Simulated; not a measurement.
# Se6AuO2, r2SCAN: a self-consistent calculation at fixed positions

Program: an electronic-structure code (development build), plane waves with its own PAW datasets. The cell is a known structure type with other elements put in, then strained and with its atoms displaced. It was generated, and needn't be a real material.

## Input

Lengths are in Å, energies in eV and positions fractional. Keys for the starting density, mixing and convergence are left out.

```yaml
crystal:
  lattice:
    - [6.340427, -0.012953, -0.089294]
    - [-1.352045, 6.227635, 0.2113]
    - [-0.15714, -1.107658, 6.207751]
  atoms:
    - { symbol: Se, position: [0.309634, 0.951294, 0.204069] }
    - { symbol: Se, position: [0.696111, 0.048442, 0.800546] }
    - { symbol: Au, position: [0.000334, 0.003365, 2.2e-05] }
    - { symbol: Se, position: [0.232905, 0.311063, 0.910904] }
    - { symbol: Se, position: [0.777931, 0.685005, 0.090246] }
    - { symbol: O, position: [0.454724, 0.57017, 0.444364] }
    - { symbol: O, position: [0.544911, 0.434945, 0.553755] }
    - { symbol: Se, position: [0.083076, 0.76641, 0.678871] }
    - { symbol: Se, position: [0.916446, 0.235872, 0.320101] }
kpoints:
  mp_grid: { grid: [3, 3, 3], shift: [0.0, 0.5, 0.5] }
magnetization:
  spin_polarized: false
scf:
  occupations: { method: fermi_dirac, width: 0.0412 }
  lower_state_search: "off"
hamiltonian:
  pseudopotentials: { kind: paw }
  xc: r2scan
basis:
  ecutwfc: 500
```

## Result

- Free energy: -47155.4680 eV per cell, -5239.4964 eV per atom (its zero depends on the PAW datasets)
- Energy extrapolated to zero smearing: -47155.4309 eV per cell
- Valence electrons: 127
- k-points at the start of the run: 14
- Spin: not polarised

Electrons near each atom are the smooth valence density's integral over a sphere (radii in Å: Se 1.40, Au 1.40, O 0.95). The spheres may overlap, only waves up to 11 Å⁻¹ are summed, and the values aren't ionic charges.

| Atom | Electrons |
|---|---|
| Se 1 | 14.71 |
| Se 2 | 14.76 |
| Au 3 | 18.40 |
| Se 4 | 14.76 |
| Se 5 | 14.74 |
| O 6 | 5.52 |
| O 7 | 5.52 |
| Se 8 | 14.64 |
| Se 9 | 14.65 |

Long-wave Fourier components of the smooth valence density, as its integral over the cell times exp(-iG·r), in electrons:

| h k l | d, Å | Re | Im |
|---|---|---|---|
| 0 0 1 | 6.236 | 26.7 | -0.32 |
| 1 0 0 | 6.179 | 24.8 | 0.03 |
| 0 1 0 | 6.162 | 25.5 | -0.32 |
| 1 -1 0 | 4.946 | 18.9 | -0.43 |
| 0 1 -1 | 4.741 | 23.8 | -1.07 |
| 1 0 -1 | 4.550 | 13.7 | 0.21 |
| 1 0 1 | 4.245 | 15.7 | 0.23 |
| 0 1 1 | 4.096 | 19.0 | -0.46 |
| 1 -1 1 | 3.996 | 22.1 | 0.67 |
| 1 1 0 | 3.947 | 12.7 | 0.00 |
| 1 -1 -1 | 3.764 | 27.1 | -1.02 |
| 1 1 -1 | 3.564 | 22.4 | 0.00 |
| 1 1 1 | 3.146 | -60.7 | 1.06 |
| 0 0 2 | 3.118 | -3.96 | 0.45 |

This state isn't known to be the ground state.
